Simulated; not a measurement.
# Nb10O18Ba4, r2SCAN: a self-consistent calculation at fixed positions

Program: an electronic-structure code (development build), plane waves with its own PAW datasets. The cell is a slab in vacuum. It was generated, and needn't be a real material.

## Input

Lengths are in Å, energies in eV and positions fractional. Keys for the starting density, mixing and convergence are left out.

```yaml
crystal:
  lattice:
    - [4.079663, 0.0, 0.0]
    - [-0.489453, 12.61555, 0.0]
    - [0.0, 0.0, 19.206982]
  atoms:
    - { symbol: Nb, position: [0.520199, 0.505566, 0.05113] }
    - { symbol: Nb, position: [0.547146, 0.54014, 0.265314] }
    - { symbol: Nb, position: [0.006903, 0.527064, 0.160371] }
    - { symbol: Nb, position: [0.060169, 0.557994, 0.372344] }
    - { symbol: O, position: [0.003396, 0.509685, 0.056033] }
    - { symbol: O, position: [0.048616, 0.54328, 0.26731] }
    - { symbol: O, position: [0.522645, 0.180901, 0.157577] }
    - { symbol: O, position: [0.570991, 0.212614, 0.368733] }
    - { symbol: O, position: [0.527908, 0.871125, 0.156514] }
    - { symbol: O, position: [0.572634, 0.901622, 0.371258] }
    - { symbol: Ba, position: [0.000321, 0.173462, 0.05366] }
    - { symbol: Ba, position: [0.030023, 0.199866, 0.265722] }
    - { symbol: Ba, position: [0.012417, 0.845998, 0.052854] }
    - { symbol: Ba, position: [0.050435, 0.87752, 0.266319] }
    - { symbol: Nb, position: [0.541315, 0.355293, 0.159971] }
    - { symbol: Nb, position: [0.563634, 0.386537, 0.375258] }
    - { symbol: Nb, position: [0.509996, 0.697516, 0.162441] }
    - { symbol: Nb, position: [0.540714, 0.730237, 0.37297] }
    - { symbol: Nb, position: [0.530061, 0.022575, 0.15908] }
    - { symbol: Nb, position: [0.560765, 0.061345, 0.373357] }
    - { symbol: O, position: [0.036695, 0.021412, 0.156793] }
    - { symbol: O, position: [0.058354, 0.049404, 0.370743] }
    - { symbol: O, position: [0.507709, 0.003492, 0.050478] }
    - { symbol: O, position: [0.539872, 0.038033, 0.265535] }
    - { symbol: O, position: [0.012836, 0.332229, 0.158026] }
    - { symbol: O, position: [0.042826, 0.363706, 0.373915] }
    - { symbol: O, position: [0.500634, 0.316603, 0.053515] }
    - { symbol: O, position: [0.545965, 0.347428, 0.262821] }
    - { symbol: O, position: [0.026656, 0.717913, 0.157088] }
    - { symbol: O, position: [0.051285, 0.749648, 0.372345] }
    - { symbol: O, position: [0.496196, 0.703646, 0.053397] }
    - { symbol: O, position: [0.561707, 0.736741, 0.268892] }
kpoints:
  mp_grid: { grid: [5, 2, 1], shift: [0.5, 0.0, 0.0] }
magnetization:
  spin_polarized: false
scf:
  occupations: { method: gaussian, width: 0.2488 }
  lower_state_search: "off"
hamiltonian:
  pseudopotentials: { kind: paw }
  xc: r2scan
basis:
  ecutwfc: 500
```

## Result

- Free energy: -79756.4552 eV per cell, -2492.3892 eV per atom (its zero depends on the PAW datasets)
- Energy extrapolated to zero smearing: -79756.2615 eV per cell
- Valence electrons: 278
- k-points at the start of the run: 6
- Spin: not polarised

Electrons near each atom are the smooth valence density's integral over a sphere (radii in Å: Nb 1.40, O 0.95, Ba 1.40). The spheres may overlap, only waves up to 11 Å⁻¹ are summed, and the values aren't ionic charges.

| Atom | Electrons |
|---|---|
| Nb 1 | 11.36 |
| Nb 2 | 11.65 |
| Nb 3 | 11.62 |
| Nb 4 | 11.35 |
| O 5 | 5.82 |
| O 6 | 5.89 |
| O 7 | 5.75 |
| O 8 | 5.74 |
| O 9 | 5.79 |
| O 10 | 5.70 |
| Ba 11 | 7.37 |
| Ba 12 | 7.43 |
| Ba 13 | 7.38 |
| Ba 14 | 7.44 |
| Nb 15 | 11.75 |
| Nb 16 | 11.37 |
| Nb 17 | 11.61 |
| Nb 18 | 11.49 |
| Nb 19 | 11.90 |
| Nb 20 | 11.68 |
| O 21 | 5.79 |
| O 22 | 5.72 |
| O 23 | 5.63 |
| O 24 | 5.74 |
| O 25 | 5.77 |
| O 26 | 5.70 |
| O 27 | 5.64 |
| O 28 | 5.74 |
| O 29 | 5.78 |
| O 30 | 5.73 |
| O 31 | 5.63 |
| O 32 | 5.76 |

Long-wave Fourier components of the smooth valence density, as the integral over the cell of the density times exp(-iG·r), in electrons:

| h k l | d, Å | Re | Im |
|---|---|---|---|
| 0 0 1 | 19.207 | 34.6 | -200 |
| 0 1 0 | 12.616 | -19.8 | 4.72 |
| 0 1 1 | 10.544 | -1.26 | 12.9 |
| 0 1 -1 | 10.544 | -9.02 | -13.9 |
| 0 0 2 | 9.604 | -44.7 | -15.4 |
| 0 1 2 | 7.641 | 1.10 | 0.68 |
| 0 1 -2 | 7.641 | 3.19 | -5.15 |
| 0 0 3 | 6.402 | 23.1 | -53.8 |
| 0 2 0 | 6.308 | 17.8 | -5.13 |
| 0 2 1 | 5.993 | 0.98 | -10.2 |
| 0 2 -1 | 5.993 | 10.8 | 13.4 |
| 0 1 3 | 5.709 | -5.11 | 2.31 |
| 0 1 -3 | 5.709 | -2.76 | 0.44 |
| 0 2 2 | 5.272 | 0.82 | 0.89 |

This state isn't known to be the ground state.
